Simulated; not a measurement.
# Pt2Sn2Hf2Pb2S2, a composed functional: a self-consistent calculation at fixed positions

Program: an electronic-structure code (development build), plane waves with its own PAW datasets. The cell is a stack of two films. It was generated, and needn't be a real material.

## Input

Lengths are in Å, energies in eV and positions fractional. Keys for the starting density, mixing and convergence are left out.

```yaml
crystal:
  lattice:
    - [5.921548, -0.084838, 0.024493]
    - [0.05999, -4.29234, 0.04428]
    - [0.036435, -0.093154, 8.895371]
  atoms:
    - { symbol: Pt, position: [0.229368, 0.242257, 0.125972] }
    - { symbol: Pt, position: [0.740782, 0.747506, 0.38778] }
    - { symbol: Sn, position: [0.723878, 0.247066, 0.126015] }
    - { symbol: Sn, position: [0.229002, 0.737923, 0.392636] }
    - { symbol: Hf, position: [0.988408, 0.748692, 0.134654] }
    - { symbol: Hf, position: [0.480225, 0.248805, 0.398948] }
    - { symbol: Pb, position: [0.8402, 0.292856, 0.666207] }
    - { symbol: Pb, position: [0.342738, 0.79861, 0.874327] }
    - { symbol: S, position: [0.334783, 0.307668, 0.662777] }
    - { symbol: S, position: [0.8337, 0.812588, 0.870786] }
kpoints:
  mp_grid: { grid: [3, 4, 2], shift: [0.5, 0.5, 0.0] }
magnetization:
  spin_polarized: false
scf:
  occupations: { method: fermi_dirac }
  lower_state_search: "off"
hamiltonian:
  pseudopotentials: { kind: paw }
  xc: { exchange: pbe, correlation: lda }
basis:
  ecutwfc: 420
```

## Result

- Free energy: -94846.7987 eV per cell, -9484.6799 eV per atom (its zero depends on the PAW datasets)
- Energy extrapolated to zero smearing: -94846.7385 eV per cell
- Valence electrons: 156
- k-points at the start of the run: 12
- Spin: not polarised

Electrons near each atom are the smooth valence density's integral over a sphere (radii in Å: Pt 1.40, Sn 1.40, Hf 1.40, Pb 1.40, S 1.32). The spheres may overlap, only waves up to 11 Å⁻¹ are summed, and the values aren't ionic charges.

| Atom | Electrons |
|---|---|
| Pt 1 | 17.16 |
| Pt 2 | 17.14 |
| Sn 3 | 12.52 |
| Sn 4 | 12.60 |
| Hf 5 | 24.45 |
| Hf 6 | 24.35 |
| Pb 7 | 11.96 |
| Pb 8 | 11.97 |
| S 9 | 5.40 |
| S 10 | 5.42 |

Long-wave Fourier components of the smooth valence density, as its integral over the cell times exp(-iG·r), in electrons:

| h k l | d, Å | Re | Im |
|---|---|---|---|
| 0 0 1 | 8.894 | -2.02 | -44.6 |
| 1 0 0 | 5.920 | 0.69 | -1.03 |
| 1 0 1 | 4.946 | 26.0 | -11.7 |
| 1 0 -1 | 4.910 | 28.7 | -4.76 |
| 0 0 2 | 4.447 | 0.75 | 0.56 |
| 0 1 0 | 4.290 | 0.30 | -0.14 |
| 0 1 1 | 3.896 | 9.35 | 10.2 |
| 0 1 -1 | 3.833 | 2.57 | 10.5 |
| 1 0 2 | 3.569 | -4.07 | -45.9 |
| 1 0 -2 | 3.542 | -14.7 | 39.1 |
| 1 1 0 | 3.521 | -3.45 | 30.5 |
| 1 -1 0 | 3.428 | -0.02 | -34.0 |
| 1 1 1 | 3.299 | 32.5 | 7.65 |
| 1 1 -1 | 3.250 | -28.8 | -16.7 |

This state isn't known to be the ground state.
